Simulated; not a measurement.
# O4Au2Ge2Si, r2SCAN: a self-consistent calculation at fixed positions

Program: an electronic-structure code (development build), plane waves with its own PAW datasets. The cell is a crystal's, with a point defect. It was generated, and needn't be a real material.

## Input

Lengths are in Å, energies in eV and positions fractional. Keys for the starting density, mixing and convergence are left out.

```yaml
crystal:
  lattice:
    - [1.70901, 2.915034, 0.01207]
    - [-1.736356, 2.930823, 0.017461]
    - [-0.020247, 0.064035, 12.771632]
  atoms:
    - { symbol: O, position: [0.336119, 0.322888, 0.081518] }
    - { symbol: O, position: [0.678849, 0.687374, 0.576565] }
    - { symbol: O, position: [0.359897, 0.316126, 0.417809] }
    - { symbol: O, position: [0.664343, 0.67231, 0.919856] }
    - { symbol: Au, position: [0.34114, 0.317143, 0.253537] }
    - { symbol: Au, position: [0.650559, 0.682566, 0.745694] }
    - { symbol: Ge, position: [0.029622, 0.984693, 0.004701] }
    - { symbol: Ge, position: [0.006491, 0.985885, 0.502871] }
    - { symbol: Si, position: [0.674673, 0.700084, 0.113218] }
kpoints:
  mp_grid: { grid: [6, 6, 2], shift: [0.0, 0.5, 0.0] }
magnetization:
  spin_polarized: false
scf:
  occupations: { method: cold, width: 0.0653 }
  lower_state_search: "off"
hamiltonian:
  pseudopotentials: { kind: paw }
  xc: r2scan
basis:
  ecutwfc: 500
```

## Result

- Free energy: -37835.1175 eV per cell, -4203.9019 eV per atom (its zero depends on the PAW datasets)
- Energy extrapolated to zero smearing: -37835.1182 eV per cell
- Valence electrons: 94
- k-points at the start of the run: 36
- Spin: not polarised

Electrons near each atom are the smooth valence density's integral over a sphere (radii in Å: O 0.95, Au 1.40, Ge 1.40, Si 1.40). The spheres may overlap, only waves up to 11 Å⁻¹ are summed, and the values aren't ionic charges.

| Atom | Electrons |
|---|---|
| O 1 | 5.85 |
| O 2 | 5.60 |
| O 3 | 5.58 |
| O 4 | 5.55 |
| Au 5 | 17.89 |
| Au 6 | 17.66 |
| Ge 7 | 13.26 |
| Ge 8 | 12.65 |
| Si 9 | 4.12 |

Long-wave Fourier components of the smooth valence density, as its integral over the cell times exp(-iG·r), in electrons:

| h k l | d, Å | Re | Im |
|---|---|---|---|
| 0 0 1 | 12.771 | 1.84 | -2.77 |
| 0 0 2 | 6.386 | 3.69 | -4.06 |
| 0 0 3 | 4.257 | 0.80 | -2.17 |
| 0 0 4 | 3.193 | 35.5 | -2.12 |
| 0 1 0 | 2.980 | 1.71 | 2.76 |
| 1 0 0 | 2.956 | -3.82 | -0.94 |
| 1 1 0 | 2.923 | -3.22 | -0.85 |
| 0 1 1 | 2.907 | -27.9 | 0.67 |
| 0 1 -1 | 2.897 | 27.2 | 0.54 |
| 1 0 1 | 2.881 | -25.0 | -1.10 |
| 1 0 -1 | 2.878 | 25.2 | -1.43 |
| 1 1 1 | 2.855 | 25.6 | -1.76 |
| 1 1 -1 | 2.843 | -25.2 | -2.65 |
| 0 1 2 | 2.709 | 24.8 | 1.18 |

This state isn't known to be the ground state.
